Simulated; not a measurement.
# Sn2P2O, r2SCAN: a self-consistent calculation at fixed positions

Program: an electronic-structure code (development build), plane waves with its own PAW datasets. The cell is a crystal's, with a point defect. It was generated, and needn't be a real material.

## Input

Lengths are in Å, energies in eV and positions fractional. Keys for the starting density, mixing and convergence are left out.

```yaml
crystal:
  lattice:
    - [-1.849355, 1.919239, 3.069602]
    - [3.792214, 0.058821, 0.022282]
    - [1.966998, 5.965017, -3.127202]
  atoms:
    - { symbol: Sn, position: [0.960362, 0.968299, 0.009932] }
    - { symbol: Sn, position: [0.494451, 0.983293, 0.479863] }
    - { symbol: P, position: [0.188652, 0.396918, 0.314782] }
    - { symbol: P, position: [0.660577, 0.43517, 0.750462] }
    - { symbol: O, position: [0.396409, 0.856302, 0.870154] }
kpoints:
  mp_grid: { grid: [5, 6, 3], shift: [0.0, 0.0, 0.5] }
magnetization:
  spin_polarized: false
scf:
  occupations: { method: fermi_dirac }
  lower_state_search: "off"
hamiltonian:
  pseudopotentials: { kind: paw }
  xc: r2scan
basis:
  ecutwfc: 500
```

## Result

- Free energy: -14160.8414 eV per cell, -2832.1683 eV per atom (its zero depends on the PAW datasets)
- Energy extrapolated to zero smearing: -14160.8152 eV per cell
- Valence electrons: 44
- k-points at the start of the run: 46
- Spin: not polarised

Electrons near each atom are the smooth valence density's integral over a sphere (radii in Å: Sn 1.40, P 1.39, O 0.95). The spheres may overlap, only waves up to 11 Å⁻¹ are summed, and the values aren't ionic charges.

| Atom | Electrons |
|---|---|
| Sn 1 | 12.09 |
| Sn 2 | 12.32 |
| P 3 | 4.58 |
| P 4 | 4.61 |
| O 5 | 5.64 |

Long-wave Fourier components of the smooth valence density, as its integral over the cell times exp(-iG·r), in electrons:

| h k l | d, Å | Re | Im |
|---|---|---|---|
| 0 0 1 | 6.693 | 2.34 | 2.13 |
| 1 0 0 | 3.634 | -4.49 | -1.25 |
| 0 0 2 | 3.346 | 13.4 | 7.40 |
| 0 1 1 | 3.334 | -0.29 | 3.97 |
| 1 0 1 | 3.302 | 12.8 | -2.70 |
| 0 1 0 | 3.250 | 16.2 | 4.23 |
| 1 -1 0 | 3.243 | -3.66 | 2.29 |
| 1 -1 -1 | 3.216 | 10.7 | 2.78 |
| 1 0 -1 | 3.095 | 14.7 | 4.84 |
| 0 1 2 | 2.775 | 13.9 | 5.87 |
| 1 -1 1 | 2.691 | 13.5 | -2.61 |
| 1 -1 -2 | 2.645 | 1.97 | 7.56 |
| 0 1 -1 | 2.635 | 4.45 | 3.13 |
| 1 0 2 | 2.562 | 3.87 | -3.97 |

This state isn't known to be the ground state.
